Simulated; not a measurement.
# Br2InNaF6, r2SCAN: a self-consistent calculation at fixed positions

Program: an electronic-structure code (development build), plane waves with its own PAW datasets. The cell is a known structure type with other elements put in, then strained and with its atoms displaced. It was generated, and needn't be a real material.

## Input

Lengths are in Å, energies in eV and positions fractional. Keys for the starting density, mixing and convergence are left out.

```yaml
crystal:
  lattice:
    - [0.025272, 4.127526, 4.317533]
    - [4.306158, -0.121312, 4.464117]
    - [4.228491, 4.196443, -0.043645]
  atoms:
    - { symbol: Br, position: [0.260585, 0.246549, 0.252726] }
    - { symbol: Br, position: [0.760055, 0.73723, 0.746135] }
    - { symbol: In, position: [0.00348, 0.992009, 0.0065] }
    - { symbol: Na, position: [0.504521, 0.500994, 0.488111] }
    - { symbol: F, position: [0.767017, 0.219492, 0.24112] }
    - { symbol: F, position: [0.218513, 0.776233, 0.216825] }
    - { symbol: F, position: [0.225256, 0.76832, 0.770234] }
    - { symbol: F, position: [0.757065, 0.234571, 0.772456] }
    - { symbol: F, position: [0.226239, 0.231063, 0.776089] }
    - { symbol: F, position: [0.771088, 0.78128, 0.22563] }
kpoints:
  mp_grid: { grid: [4, 4, 4], shift: [0.5, 0.0, 0.0] }
magnetization:
  spin_polarized: false
scf:
  occupations: { method: fermi_dirac, width: 0.1117 }
  lower_state_search: "off"
hamiltonian:
  pseudopotentials: { kind: paw }
  xc: r2scan
basis:
  ecutwfc: 500
```

## Result

- Free energy: -17541.0613 eV per cell, -1754.1061 eV per atom (its zero depends on the PAW datasets)
- Energy extrapolated to zero smearing: -17540.7739 eV per cell
- Valence electrons: 78
- k-points at the start of the run: 32
- Spin: not polarised

Electrons near each atom are the smooth valence density's integral over a sphere (radii in Å: Br 1.40, In 1.40, Na 1.40, F 0.96). The spheres may overlap, only waves up to 11 Å⁻¹ are summed, and the values aren't ionic charges.

| Atom | Electrons |
|---|---|
| Br 1 | 5.54 |
| Br 2 | 5.54 |
| In 3 | 12.57 |
| Na 4 | 8.33 |
| F 5 | 6.71 |
| F 6 | 6.81 |
| F 7 | 6.70 |
| F 8 | 6.68 |
| F 9 | 6.66 |
| F 10 | 6.70 |

Long-wave Fourier components of the smooth valence density, as its integral over the cell times exp(-iG·r), in electrons:

| h k l | d, Å | Re | Im |
|---|---|---|---|
| 0 1 0 | 5.090 | 7.80 | 0.50 |
| 0 0 1 | 4.970 | 7.61 | -0.98 |
| 1 1 1 | 4.903 | 8.16 | -0.31 |
| 1 0 0 | 4.868 | 7.30 | 0.17 |
| 1 1 0 | 4.409 | 21.5 | 1.84 |
| 0 1 1 | 4.254 | 21.2 | -0.45 |
| 1 0 1 | 4.219 | 21.4 | -1.16 |
| 0 1 -1 | 3.117 | 9.98 | 2.35 |
| 1 2 1 | 3.097 | 9.85 | 1.32 |
| 1 0 -1 | 3.026 | 9.45 | -1.23 |
| 1 -1 0 | 3.013 | 9.36 | -1.84 |
| 2 1 1 | 2.984 | 9.54 | -1.34 |
| 1 1 2 | 2.978 | 9.31 | -1.18 |
| 1 2 0 | 2.693 | -0.54 | 1.31 |

This state isn't known to be the ground state.
